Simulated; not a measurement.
# CeHg2, PBEsol: a self-consistent calculation at fixed positions

Program: an electronic-structure code (development build), plane waves with its own PAW datasets. The cell matches entry 1525027 of the Crystallography Open Database, at 0.994 times its volume per atom.

## Input

Lengths are in Å, energies in eV and positions fractional. Keys for the starting density, mixing and convergence are left out.

```yaml
crystal:
  lattice:
    - [4.931704, 0.0, 0.0]
    - [-2.465852, 4.270983, 0.0]
    - [0.0, 0.0, 3.532625]
  atoms:
    - { symbol: Ce, position: [0.0, 0.0, 0.0] }
    - { symbol: Hg, position: [0.3333, 0.6667, 0.5] }
    - { symbol: Hg, position: [0.6666, 0.3333, 0.5] }
kpoints:
  mp_grid: { grid: [4, 4, 5], shift: [0.0, 0.0, 0.0] }
magnetization:
  spin_polarized: false
scf:
  occupations: { method: fermi_dirac }
  lower_state_search: "off"
hamiltonian:
  pseudopotentials: { kind: paw }
  xc: pbesol
basis:
  ecutwfc: 420
```

## Result

- Free energy: -33822.1866 eV per cell, -11274.0622 eV per atom (its zero depends on the PAW datasets)
- Energy extrapolated to zero smearing: -33822.0547 eV per cell
- Valence electrons: 52
- k-points at the start of the run: 21
- Spin: not polarised

Electrons near each atom are the smooth valence density's integral over a sphere (radii in Å: Ce 1.40, Hg 1.40). The spheres may overlap, only waves up to 11 Å⁻¹ are summed, and the values aren't ionic charges.

| Atom | Electrons |
|---|---|
| Ce 1 | 9.30 |
| Hg 2 | 18.69 |
| Hg 3 | 18.69 |

Long-wave Fourier components of the smooth valence density, as its integral over the cell times exp(-iG·r), in electrons:

| h k l | d, Å | Re | Im |
|---|---|---|---|
| 0 1 0 | 4.271 | -8.48 | 0.00 |
| 1 0 0 | 4.271 | -8.49 | 0.00 |
| 1 -1 0 | 4.271 | -8.49 | 0.00 |
| 0 0 1 | 3.533 | -22.4 | 0.00 |
| 0 1 1 | 2.722 | 15.2 | 0.00 |
| 0 1 -1 | 2.722 | 15.2 | 0.00 |
| 1 0 1 | 2.722 | 15.2 | 0.00 |
| 1 0 -1 | 2.722 | 15.2 | 0.00 |
| 1 -1 1 | 2.722 | 15.2 | 0.00 |
| 1 -1 -1 | 2.722 | 15.2 | 0.00 |
| 1 1 0 | 2.466 | 23.6 | 0.01 |
| 1 -2 0 | 2.466 | 23.6 | 0.01 |
| 2 -1 0 | 2.466 | 23.6 | 0.01 |
| 0 2 0 | 2.135 | -6.48 | 0.00 |

This state isn't known to be the ground state.
